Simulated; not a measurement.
# Cs4F8O2Te2, a composed functional: a self-consistent calculation at fixed positions

Program: an electronic-structure code (development build), plane waves with its own PAW datasets. The cell is strained, with displaced atoms. It was generated, and needn't be a real material.

## Input

Lengths are in Å, energies in eV and positions fractional. Keys for the starting density, mixing and convergence are left out.

```yaml
crystal:
  lattice:
    - [6.668015, 0.017107, -0.026922]
    - [3.315304, -7.281472, -0.097541]
    - [0.028835, -0.082365, -7.05737]
  atoms:
    - { symbol: Cs, position: [0.55896, 0.873633, 0.747771] }
    - { symbol: Cs, position: [0.434011, 0.133588, 0.246999] }
    - { symbol: F, position: [0.107452, 0.220401, 0.949768] }
    - { symbol: F, position: [0.89758, 0.782635, 0.449445] }
    - { symbol: F, position: [0.327207, 0.793813, 0.050776] }
    - { symbol: F, position: [0.66501, 0.198963, 0.558622] }
    - { symbol: F, position: [0.881318, 0.795267, 0.049314] }
    - { symbol: F, position: [0.10957, 0.22066, 0.561533] }
    - { symbol: F, position: [0.66777, 0.212152, 0.954552] }
    - { symbol: F, position: [0.34894, 0.768204, 0.44791] }
    - { symbol: Cs, position: [0.24222, 0.516171, 0.751399] }
    - { symbol: Cs, position: [0.754331, 0.485822, 0.246345] }
    - { symbol: O, position: [0.774095, 0.453746, 0.734195] }
    - { symbol: O, position: [0.240074, 0.533872, 0.250068] }
    - { symbol: Te, position: [0.895691, 0.213333, 0.740997] }
    - { symbol: Te, position: [0.114778, 0.794505, 0.253713] }
kpoints:
  mp_grid: { grid: [3, 3, 3], shift: [0.0, 0.0, 0.5] }
magnetization:
  spin_polarized: false
scf:
  occupations: { method: gaussian, width: 0.1173 }
  lower_state_search: "off"
hamiltonian:
  pseudopotentials: { kind: paw }
  xc: { exchange: r2scan, correlation: pbe }
basis:
  ecutwfc: 500
```

## Result

- Free energy: -44356.5326 eV per cell, -2772.2833 eV per atom (its zero depends on the PAW datasets)
- Energy extrapolated to zero smearing: -44356.5326 eV per cell
- Valence electrons: 136
- k-points at the start of the run: 14
- Spin: not polarised

Electrons near each atom are the smooth valence density's integral over a sphere (radii in Å: Cs 1.40, F 0.96, O 0.95, Te 1.40). The spheres may overlap, only waves up to 11 Å⁻¹ are summed, and the values aren't ionic charges.

| Atom | Electrons |
|---|---|
| Cs 1 | 6.71 |
| Cs 2 | 6.71 |
| F 3 | 6.76 |
| F 4 | 6.77 |
| F 5 | 6.78 |
| F 6 | 6.76 |
| F 7 | 6.74 |
| F 8 | 6.81 |
| F 9 | 6.75 |
| F 10 | 6.77 |
| Cs 11 | 6.70 |
| Cs 12 | 6.70 |
| O 13 | 5.83 |
| O 14 | 5.69 |
| Te 15 | 14.81 |
| Te 16 | 14.39 |

Long-wave Fourier components of the smooth valence density, as its integral over the cell times exp(-iG·r), in electrons:

| h k l | d, Å | Re | Im |
|---|---|---|---|
| 0 1 0 | 7.288 | 3.42 | -0.73 |
| 0 0 1 | 7.056 | -0.97 | 0.48 |
| 1 0 0 | 6.076 | 17.1 | -0.59 |
| 1 1 0 | 6.051 | 18.9 | -0.32 |
| 0 1 1 | 5.129 | 35.0 | -0.38 |
| 0 1 -1 | 5.012 | -32.4 | -0.39 |
| 1 1 1 | 4.633 | 19.8 | -1.26 |
| 1 0 -1 | 4.609 | 20.9 | -1.99 |
| 1 0 1 | 4.599 | -21.5 | 0.91 |
| 1 1 -1 | 4.555 | -20.7 | 1.58 |
| 1 -1 0 | 3.937 | -21.2 | 2.22 |
| 1 2 0 | 3.917 | -19.1 | 3.25 |
| 0 2 0 | 3.644 | -44.2 | 0.91 |
| 0 0 2 | 3.528 | -8.77 | -3.29 |

This state isn't known to be the ground state.
